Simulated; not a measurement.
# Ir4Cm2, a composed functional: a self-consistent calculation at fixed positions

Program: an electronic-structure code (development build), plane waves with its own PAW datasets. The cell is strained, with displaced atoms. It was generated, and needn't be a real material.

## Input

Lengths are in Å, energies in eV and positions fractional. Keys for the starting density, mixing and convergence are left out.

```yaml
crystal:
  lattice:
    - [-0.032134, 3.741935, 3.724455]
    - [3.71249, -0.019706, 3.712027]
    - [3.75302, 3.770037, -0.060236]
  atoms:
    - { symbol: Ir, position: [0.597152, 0.647603, 0.601855] }
    - { symbol: Ir, position: [0.13305, 0.610165, 0.599727] }
    - { symbol: Ir, position: [0.657308, 0.603445, 0.119981] }
    - { symbol: Ir, position: [0.596801, 0.126073, 0.6208] }
    - { symbol: Cm, position: [0.005113, 0.974045, 0.00695] }
    - { symbol: Cm, position: [0.254286, 0.249109, 0.210551] }
kpoints:
  mp_grid: { grid: [4, 4, 4], shift: [0.0, 0.5, 0.5] }
magnetization:
  spin_polarized: false
scf:
  occupations: { method: fermi_dirac }
  lower_state_search: "off"
hamiltonian:
  pseudopotentials: { kind: paw }
  xc: { exchange: slater, correlation: lda }
basis:
  ecutwfc: 420
```

## Result

- Free energy: -78213.8926 eV per cell, -13035.6488 eV per atom (its zero depends on the PAW datasets)
- Energy extrapolated to zero smearing: -78213.3959 eV per cell
- Valence electrons: 104
- k-points at the start of the run: 32
- Spin: not polarised

Electrons near each atom are the smooth valence density's integral over a sphere (radii in Å: Ir 1.40, Cm 1.40). The spheres may overlap, only waves up to 11 Å⁻¹ are summed, and the values aren't ionic charges.

| Atom | Electrons |
|---|---|
| Ir 1 | 16.21 |
| Ir 2 | 16.19 |
| Ir 3 | 16.18 |
| Ir 4 | 16.20 |
| Cm 5 | 15.63 |
| Cm 6 | 15.64 |

Long-wave Fourier components of the smooth valence density, as its integral over the cell times exp(-iG·r), in electrons:

| h k l | d, Å | Re | Im |
|---|---|---|---|
| 0 0 1 | 4.385 | -4.77 | 2.29 |
| 1 0 0 | 4.341 | -7.14 | 2.70 |
| 0 1 0 | 4.322 | -6.15 | 6.45 |
| 1 1 1 | 4.292 | -6.46 | -6.05 |
| 1 0 1 | 3.766 | 7.22 | -2.89 |
| 0 1 1 | 3.748 | 1.09 | -1.34 |
| 1 1 0 | 3.748 | -3.06 | 1.64 |
| 1 0 -1 | 2.676 | 16.7 | 3.29 |
| 0 1 -1 | 2.673 | 15.9 | -3.98 |
| 1 1 2 | 2.659 | 15.3 | 6.43 |
| 1 -1 0 | 2.654 | 15.6 | -2.42 |
| 2 1 1 | 2.640 | 16.0 | -1.12 |
| 1 2 1 | 2.625 | 15.5 | 5.32 |
| 1 0 2 | 2.282 | 11.7 | 16.0 |

This state isn't known to be the ground state.
